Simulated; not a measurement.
# CeVO3, a composed functional: a self-consistent calculation at fixed positions

Program: an electronic-structure code (development build), plane waves with its own PAW datasets. The cell is a crystal's, with a point defect. It was generated, and needn't be a real material.

## Input

Lengths are in Å, energies in eV and positions fractional. Keys for the starting density, mixing and convergence are left out.

```yaml
crystal:
  lattice:
    - [3.929613, 0.007641, -0.079496]
    - [0.007641, 3.959745, 0.076691]
    - [-0.079496, 0.076691, 3.943325]
  atoms:
    - { symbol: Ce, position: [0.008853, 0.998021, 0.001895] }
    - { symbol: V, position: [0.498449, 0.510981, 0.004014] }
    - { symbol: O, position: [0.992896, 0.490398, 0.497002] }
    - { symbol: O, position: [0.505279, 0.013866, 0.50513] }
    - { symbol: O, position: [0.50214, 0.472251, 0.483676] }
kpoints:
  mp_grid: { grid: [5, 5, 5], shift: [0.0, 0.0, 0.5] }
magnetization:
  spin_polarized: false
scf:
  occupations: { method: fermi_dirac }
  lower_state_search: "off"
hamiltonian:
  pseudopotentials: { kind: paw }
  xc: { exchange: { slater: 0.33, b88: 0.67 }, correlation: lyp }
basis:
  ecutwfc: 420
```

## Result

- Free energy: -11080.3544 eV per cell, -2216.0709 eV per atom (its zero depends on the PAW datasets)
- Energy extrapolated to zero smearing: -11080.2454 eV per cell
- Valence electrons: 43
- k-points at the start of the run: 63
- Spin: not polarised

Electrons near each atom are the smooth valence density's integral over a sphere (radii in Å: Ce 1.40, V 1.40, O 0.95). The spheres may overlap, only waves up to 11 Å⁻¹ are summed, and the values aren't ionic charges.

| Atom | Electrons |
|---|---|
| Ce 1 | 9.47 |
| V 2 | 12.58 |
| O 3 | 5.45 |
| O 4 | 5.46 |
| O 5 | 5.55 |

Long-wave Fourier components of the smooth valence density, as the integral over the cell of the density times exp(-iG·r), in electrons:

| h k l | d, Å | Re | Im |
|---|---|---|---|
| 0 1 0 | 3.958 | -8.00 | -0.79 |
| 0 0 1 | 3.939 | 1.54 | -0.78 |
| 1 0 0 | 3.927 | -8.10 | -0.02 |
| 0 1 1 | 2.848 | 0.17 | 2.75 |
| 1 0 -1 | 2.839 | 0.22 | -1.08 |
| 1 1 0 | 2.795 | 7.59 | 0.06 |
| 1 -1 0 | 2.781 | 7.45 | -0.52 |
| 0 1 -1 | 2.739 | 0.04 | 1.08 |
| 1 0 1 | 2.726 | -0.02 | -0.29 |
| 1 -1 -1 | 2.334 | 13.1 | 1.73 |
| 1 1 -1 | 2.281 | 12.6 | -0.47 |
| 1 1 1 | 2.278 | 12.6 | -1.68 |
| 1 -1 1 | 2.214 | 12.1 | 0.48 |
| 0 2 0 | 1.979 | 15.5 | 0.10 |

This state isn't known to be the ground state. Spin polarisation was switched off, and a magnetic state may lie much lower.
